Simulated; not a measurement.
# AgCd2Au, PBE: a self-consistent calculation at fixed positions

Program: an electronic-structure code (development build), plane waves with its own PAW datasets. The cell is strained, with displaced atoms. It was generated, and needn't be a real material.

## Input

Lengths are in Å, energies in eV and positions fractional. Keys for the starting density, mixing and convergence are left out.

```yaml
crystal:
  lattice:
    - [-0.01181, 3.360093, 3.406935]
    - [3.36238, 0.014601, 3.380524]
    - [3.392544, 3.363846, -0.015562]
  atoms:
    - { symbol: Ag, position: [0.999832, 0.994585, 0.96125] }
    - { symbol: Cd, position: [0.320299, 0.191849, 0.245101] }
    - { symbol: Cd, position: [0.701549, 0.7711, 0.738131] }
    - { symbol: Au, position: [0.503382, 0.474209, 0.509205] }
kpoints:
  mp_grid: { grid: [5, 5, 5], shift: [0.5, 0.0, 0.5] }
magnetization:
  spin_polarized: false
scf:
  occupations: { method: gaussian, width: 0.2299 }
  lower_state_search: "off"
hamiltonian:
  pseudopotentials: { kind: paw }
  xc: pbe
basis:
  ecutwfc: 420
```

## Result

- Free energy: -37248.9937 eV per cell, -9312.2484 eV per atom (its zero depends on the PAW datasets)
- Energy extrapolated to zero smearing: -37248.9792 eV per cell
- Valence electrons: 78
- k-points at the start of the run: 63
- Spin: not polarised

Electrons near each atom are the smooth valence density's integral over a sphere (radii in Å: Ag 1.40, Cd 1.40, Au 1.40). The spheres may overlap, only waves up to 11 Å⁻¹ are summed, and the values aren't ionic charges.

| Atom | Electrons |
|---|---|
| Ag 1 | 18.06 |
| Cd 2 | 18.80 |
| Cd 3 | 18.79 |
| Au 4 | 17.83 |

Long-wave Fourier components of the smooth valence density, as its integral over the cell times exp(-iG·r), in electrons:

| h k l | d, Å | Re | Im |
|---|---|---|---|
| 0 0 1 | 3.921 | -0.50 | 4.35 |
| 1 0 0 | 3.916 | -10.7 | 1.10 |
| 1 1 1 | 3.898 | 4.58 | 3.34 |
| 0 1 0 | 3.875 | 8.38 | -0.89 |
| 1 1 0 | 3.401 | -2.25 | 0.93 |
| 0 1 1 | 3.383 | -1.82 | 0.34 |
| 1 0 1 | 3.355 | -0.62 | 2.71 |
| 1 0 -1 | 2.414 | 40.4 | -4.73 |
| 2 1 1 | 2.392 | 38.5 | 4.03 |
| 1 1 2 | 2.389 | 39.9 | 8.74 |
| 0 1 -1 | 2.385 | 40.4 | 1.21 |
| 1 2 1 | 2.384 | 40.3 | 10.2 |
| 1 -1 0 | 2.376 | 36.9 | -5.31 |
| 2 1 0 | 2.055 | 10.5 | -0.76 |

This state isn't known to be the ground state.
